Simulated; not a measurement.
# Ru4S8, r2SCAN: a self-consistent calculation at fixed positions

Program: an electronic-structure code (development build), plane waves with its own PAW datasets. The cell matches entry 9014377 of the Crystallography Open Database, at 1.687 times its volume per atom.

## Input

Lengths are in Å, energies in eV and positions fractional. Keys for the starting density, mixing and convergence are left out.

```yaml
crystal:
  lattice:
    - [6.630051, 0.0, 0.0]
    - [0.0, 6.630051, 0.0]
    - [0.0, 0.0, 6.630051]
  atoms:
    - { symbol: Ru, position: [0.0, 0.0, 0.0] }
    - { symbol: Ru, position: [0.5, 0.0, 0.5] }
    - { symbol: Ru, position: [0.5, 0.5, 0.0] }
    - { symbol: Ru, position: [0.0, 0.5, 0.5] }
    - { symbol: S, position: [0.625, 0.625, 0.625] }
    - { symbol: S, position: [0.875, 0.375, 0.125] }
    - { symbol: S, position: [0.125, 0.875, 0.375] }
    - { symbol: S, position: [0.375, 0.125, 0.875] }
    - { symbol: S, position: [0.375, 0.375, 0.375] }
    - { symbol: S, position: [0.125, 0.625, 0.875] }
    - { symbol: S, position: [0.875, 0.125, 0.625] }
    - { symbol: S, position: [0.625, 0.875, 0.125] }
kpoints:
  mp_grid: { grid: [3, 3, 3], shift: [0.0, 0.0, 0.0] }
magnetization:
  spin_polarized: false
scf:
  occupations: { method: fermi_dirac }
  lower_state_search: "off"
hamiltonian:
  pseudopotentials: { kind: paw }
  xc: r2scan
basis:
  ecutwfc: 500
```

## Result

- Free energy: -30802.0620 eV per cell, -2566.8385 eV per atom (its zero depends on the PAW datasets)
- Energy extrapolated to zero smearing: -30802.0039 eV per cell
- Valence electrons: 112
- k-points at the start of the run: 4
- Spin: not polarised

Electrons near each atom are the smooth valence density's integral over a sphere (radii in Å: Ru 1.40, S 1.32). The spheres may overlap, only waves up to 11 Å⁻¹ are summed, and the values aren't ionic charges.

| Atom | Electrons |
|---|---|
| Ru 1 | 14.48 |
| Ru 2 | 14.48 |
| Ru 3 | 14.48 |
| Ru 4 | 14.48 |
| S 5 | 4.96 |
| S 6 | 4.96 |
| S 7 | 4.96 |
| S 8 | 4.96 |
| S 9 | 4.96 |
| S 10 | 4.96 |
| S 11 | 4.96 |
| S 12 | 4.96 |

Long-wave Fourier components of the smooth valence density, as its integral over the cell times exp(-iG·r), in electrons:

| h k l | d, Å | Re | Im |
|---|---|---|---|
| 1 1 1 | 3.828 | 35.8 | 0.00 |
| 1 1 -1 | 3.828 | 35.8 | 0.00 |
| 1 -1 1 | 3.828 | 35.8 | 0.00 |
| 1 -1 -1 | 3.828 | 35.8 | 0.00 |
| 0 0 2 | 3.315 | 41.5 | 0.00 |
| 0 2 0 | 3.315 | 41.5 | 0.00 |
| 2 0 0 | 3.315 | 41.5 | 0.00 |
| 0 2 1 | 2.965 | 13.8 | 0.00 |
| 0 2 -1 | 2.965 | -13.8 | 0.00 |
| 1 0 2 | 2.965 | 13.8 | 0.00 |
| 1 0 -2 | 2.965 | -13.8 | 0.00 |
| 2 1 0 | 2.965 | 13.8 | 0.00 |
| 2 -1 0 | 2.965 | -13.8 | 0.00 |
| 1 1 2 | 2.707 | -8.20 | 0.00 |

This state isn't known to be the ground state.
